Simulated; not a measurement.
# SrPb3, PBE: a self-consistent calculation at fixed positions

Program: an electronic-structure code (development build), plane waves with its own PAW datasets. The cell is strained, with displaced atoms. It was generated, and needn't be a real material.

## Input

Lengths are in Å, energies in eV and positions fractional. Keys for the starting density, mixing and convergence are left out.

```yaml
crystal:
  lattice:
    - [4.982597, 0.009454, -0.070685]
    - [0.009454, 5.329317, 0.011512]
    - [-0.071525, 0.011649, 4.811483]
  atoms:
    - { symbol: Sr, position: [0.984704, 0.01163, 0.006383] }
    - { symbol: Pb, position: [0.49686, 0.488912, 0.011512] }
    - { symbol: Pb, position: [0.00415, 0.496019, 0.515437] }
    - { symbol: Pb, position: [0.502745, 0.990181, 0.494456] }
kpoints:
  mp_grid: { grid: [4, 4, 4], shift: [0.5, 0.0, 0.0] }
magnetization:
  spin_polarized: false
scf:
  occupations: { method: fermi_dirac }
  lower_state_search: "off"
hamiltonian:
  pseudopotentials: { kind: paw }
  xc: pbe
basis:
  ecutwfc: 420
```

## Result

- Free energy: -39264.7997 eV per cell, -9816.1999 eV per atom (its zero depends on the PAW datasets)
- Energy extrapolated to zero smearing: -39264.7697 eV per cell
- Valence electrons: 52
- k-points at the start of the run: 32
- Spin: not polarised

Electrons near each atom are the smooth valence density's integral over a sphere (radii in Å: Sr 1.40, Pb 1.40). The spheres may overlap, only waves up to 11 Å⁻¹ are summed, and the values aren't ionic charges.

| Atom | Electrons |
|---|---|
| Sr 1 | 8.06 |
| Pb 2 | 11.99 |
| Pb 3 | 11.99 |
| Pb 4 | 12.01 |

Long-wave Fourier components of the smooth valence density, as its integral over the cell times exp(-iG·r), in electrons:

| h k l | d, Å | Re | Im |
|---|---|---|---|
| 0 1 0 | 5.329 | -3.75 | -0.91 |
| 1 0 0 | 4.981 | -3.76 | 0.37 |
| 0 0 1 | 4.810 | -3.69 | -0.39 |
| 1 1 0 | 3.646 | -3.36 | 0.54 |
| 1 -1 0 | 3.632 | -3.38 | 1.66 |
| 0 1 1 | 3.579 | -3.33 | -2.09 |
| 0 1 -1 | 3.562 | -3.28 | -0.59 |
| 1 0 -1 | 3.511 | -3.28 | -1.13 |
| 1 0 1 | 3.411 | -3.18 | 1.92 |
| 1 -1 -1 | 2.933 | 26.1 | 0.60 |
| 1 1 -1 | 2.931 | 26.1 | 2.21 |
| 1 1 1 | 2.881 | 25.7 | -0.09 |
| 1 -1 1 | 2.865 | 25.4 | -1.66 |
| 0 2 0 | 2.665 | 23.4 | 1.46 |

This state isn't known to be the ground state.
